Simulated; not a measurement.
# Pd2Si2Tm, r2SCAN: a self-consistent calculation at fixed positions

Program: an electronic-structure code (development build), plane waves with its own PAW datasets. The cell is a known structure type with other elements put in, at an estimated volume. It was generated, and needn't be a real material.

## Input

Lengths are in Å, energies in eV and positions fractional. Keys for the starting density, mixing and convergence are left out.

```yaml
crystal:
  lattice:
    - [0.0, 4.134415, 0.0]
    - [4.134415, 0.0, 0.0]
    - [2.067208, 2.067208, -4.947398]
  atoms:
    - { symbol: Pd, position: [0.75, 0.25, 0.5] }
    - { symbol: Pd, position: [0.25, 0.75, 0.5] }
    - { symbol: Si, position: [0.37, 0.37, 0.26] }
    - { symbol: Si, position: [0.63, 0.63, 0.74] }
    - { symbol: Tm, position: [0.0, 0.0, 0.0] }
kpoints:
  mp_grid: { grid: [5, 5, 4], shift: [0.5, 0.5, 0.0] }
magnetization:
  spin_polarized: false
scf:
  occupations: { method: fermi_dirac }
  lower_state_search: standard
hamiltonian:
  pseudopotentials: { kind: paw }
  xc: r2scan
basis:
  ecutwfc: 500
```

## Result

- Free energy: -28175.8930 eV per cell, -5635.1786 eV per atom (its zero depends on the PAW datasets)
- Energy extrapolated to zero smearing: -28175.7044 eV per cell
- Valence electrons: 67
- k-points at the start of the run: 51 (the crystal's symmetry wasn't imposed)
- Spin: not polarised

Electrons near each atom are the smooth valence density's integral over a sphere (radii in Å: Pd 1.40, Si 1.40, Tm 1.40). The spheres may overlap, only waves up to 11 Å⁻¹ are summed, and the values aren't ionic charges.

| Atom | Electrons |
|---|---|
| Pd 1 | 17.76 |
| Pd 2 | 17.76 |
| Si 3 | 3.79 |
| Si 4 | 3.79 |
| Tm 5 | 20.80 |

Long-wave Fourier components of the smooth valence density, as its integral over the cell times exp(-iG·r), in electrons:

| h k l | d, Å | Re | Im |
|---|---|---|---|
| 0 0 1 | 4.947 | -11.2 | 0.00 |
| 0 1 1 | 3.815 | 15.2 | 0.00 |
| 1 0 1 | 3.815 | 15.2 | 0.00 |
| 0 1 0 | 3.815 | 15.2 | 0.00 |
| 1 0 0 | 3.815 | 15.2 | 0.00 |
| 1 -1 0 | 2.924 | -5.38 | 0.00 |
| 1 1 1 | 2.924 | -5.38 | 0.00 |
| 0 1 2 | 2.578 | 15.3 | 0.00 |
| 1 0 2 | 2.578 | 15.3 | 0.00 |
| 0 1 -1 | 2.578 | 15.3 | 0.00 |
| 1 0 -1 | 2.578 | 15.3 | 0.00 |
| 1 1 2 | 2.517 | 33.8 | 0.00 |
| 1 -1 1 | 2.517 | 33.8 | 0.00 |
| 1 -1 -1 | 2.517 | 33.8 | 0.00 |

This state isn't known to be the ground state.
